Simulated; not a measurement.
# S2Au3Cs, a composed functional: a self-consistent calculation at fixed positions

Program: an electronic-structure code (development build), plane waves with its own PAW datasets. The cell is strained, with displaced atoms. It was generated, and needn't be a real material.

## Input

Lengths are in Å, energies in eV and positions fractional. Keys for the starting density, mixing and convergence are left out.

```yaml
crystal:
  lattice:
    - [6.168436, -0.020775, 0.004635]
    - [-3.10221, 5.303662, -0.087306]
    - [0.003803, -0.080512, 5.094433]
  atoms:
    - { symbol: S, position: [0.656356, 0.373537, 0.283251] }
    - { symbol: S, position: [0.363073, 0.705849, 0.730971] }
    - { symbol: Au, position: [0.486097, 0.99283, 0.989382] }
    - { symbol: Au, position: [0.973409, 0.48811, 0.047554] }
    - { symbol: Au, position: [0.487641, 0.476072, 0.014693] }
    - { symbol: Cs, position: [0.004402, 0.01347, 0.512418] }
kpoints:
  mp_grid: { grid: [4, 4, 4], shift: [0.0, 0.0, 0.5] }
magnetization:
  spin_polarized: false
scf:
  occupations: { method: gaussian, width: 0.0145 }
  lower_state_search: "off"
hamiltonian:
  pseudopotentials: { kind: paw }
  xc:
    exchange: { pbe: { weight: 1.0, kappa: 1.194, mu: 0.1237 } }
    correlation: lyp
basis:
  ecutwfc: 420
```

## Result

- Free energy: -46283.0691 eV per cell, -7713.8449 eV per atom (its zero depends on the PAW datasets)
- Energy extrapolated to zero smearing: -46283.0691 eV per cell
- Valence electrons: 78
- k-points at the start of the run: 32
- Spin: not polarised

Electrons near each atom are the smooth valence density's integral over a sphere (radii in Å: S 1.32, Au 1.40, Cs 1.40). The spheres may overlap, only waves up to 11 Å⁻¹ are summed, and the values aren't ionic charges.

| Atom | Electrons |
|---|---|
| S 1 | 6.18 |
| S 2 | 5.91 |
| Au 3 | 18.25 |
| Au 4 | 18.03 |
| Au 5 | 18.22 |
| Cs 6 | 6.68 |

Long-wave Fourier components of the smooth valence density, as the integral over the cell of the density times exp(-iG·r), in electrons:

| h k l | d, Å | Re | Im |
|---|---|---|---|
| 1 -1 0 | 5.345 | -13.6 | -3.65 |
| 1 0 0 | 5.314 | -15.8 | 0.18 |
| 0 1 0 | 5.291 | -14.4 | -2.22 |
| 0 0 1 | 5.093 | 39.4 | -4.53 |
| 0 1 -1 | 3.729 | -10.2 | -9.96 |
| 1 -1 1 | 3.719 | -23.5 | -1.72 |
| 1 0 -1 | 3.704 | -23.8 | 3.46 |
| 1 -1 -1 | 3.656 | -10.2 | -3.58 |
| 1 0 1 | 3.650 | -11.6 | -3.88 |
| 0 1 1 | 3.612 | -22.1 | 5.89 |
| 2 -1 0 | 3.084 | -3.37 | -0.83 |
| 1 -2 0 | 3.071 | -3.73 | 5.64 |
| 1 1 0 | 3.053 | -3.66 | -3.74 |
| 2 -2 0 | 2.672 | 30.6 | 0.47 |

This state isn't known to be the ground state.
